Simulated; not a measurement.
# Lu2K6, r2SCAN: a self-consistent calculation at fixed positions

Program: an electronic-structure code (development build), plane waves with its own PAW datasets. The cell is a known structure type with other elements put in, at an estimated volume. It was generated, and needn't be a real material.

## Input

Lengths are in Å, energies in eV and positions fractional. Keys for the starting density, mixing and convergence are left out.

```yaml
crystal:
  lattice:
    - [3.003975, 5.203033, 0.0]
    - [-3.003975, 5.203033, 0.0]
    - [0.0, 0.0, 10.63207]
  atoms:
    - { symbol: Lu, position: [0.3333, 0.3334, 0.25] }
    - { symbol: Lu, position: [0.6666, 0.6667, 0.75] }
    - { symbol: K, position: [0.0, 0.0, 0.25] }
    - { symbol: K, position: [0.0, 0.0, 0.75] }
    - { symbol: K, position: [0.3333, 0.3334, 0.583] }
    - { symbol: K, position: [0.6666, 0.6667, 0.083] }
    - { symbol: K, position: [0.3333, 0.3334, 0.917] }
    - { symbol: K, position: [0.6667, 0.6667, 0.417] }
kpoints:
  mp_grid: { grid: [4, 4, 2], shift: [0.0, 0.0, 0.0] }
magnetization:
  spin_polarized: false
scf:
  occupations: { method: fermi_dirac, width: 0.0102 }
  lower_state_search: "off"
hamiltonian:
  pseudopotentials: { kind: paw }
  xc: r2scan
basis:
  ecutwfc: 500
```

## Result

- Free energy: -38734.4044 eV per cell, -4841.8006 eV per atom (its zero depends on the PAW datasets)
- Energy extrapolated to zero smearing: -38734.4007 eV per cell
- Valence electrons: 104
- k-points at the start of the run: 20
- Spin: not polarised

Electrons near each atom are the smooth valence density's integral over a sphere (radii in Å: Lu 1.40, K 1.40). The spheres may overlap, only waves up to 11 Å⁻¹ are summed, and the values aren't ionic charges.

| Atom | Electrons |
|---|---|
| Lu 1 | 22.73 |
| Lu 2 | 22.73 |
| K 3 | 7.88 |
| K 4 | 7.88 |
| K 5 | 7.88 |
| K 6 | 7.88 |
| K 7 | 7.88 |
| K 8 | 7.88 |

Long-wave Fourier components of the smooth valence density, as its integral over the cell times exp(-iG·r), in electrons:

| h k l | d, Å | Re | Im |
|---|---|---|---|
| 0 0 2 | 5.316 | -42.8 | 0.00 |
| 0 1 0 | 5.203 | -21.4 | 0.01 |
| 1 0 0 | 5.203 | -21.4 | -0.01 |
| 1 1 0 | 5.203 | -21.4 | 0.00 |
| 0 1 1 | 4.673 | -24.3 | 0.01 |
| 0 1 -1 | 4.673 | 24.3 | -0.01 |
| 1 0 1 | 4.673 | -24.3 | -0.01 |
| 1 0 -1 | 4.673 | 24.3 | 0.01 |
| 1 1 1 | 4.673 | 24.3 | 0.00 |
| 1 1 -1 | 4.673 | -24.3 | 0.00 |
| 0 1 2 | 3.718 | 1.41 | 0.00 |
| 0 1 -2 | 3.718 | 1.41 | 0.00 |
| 1 0 2 | 3.718 | 1.41 | 0.01 |
| 1 0 -2 | 3.718 | 1.41 | 0.00 |

This state isn't known to be the ground state.
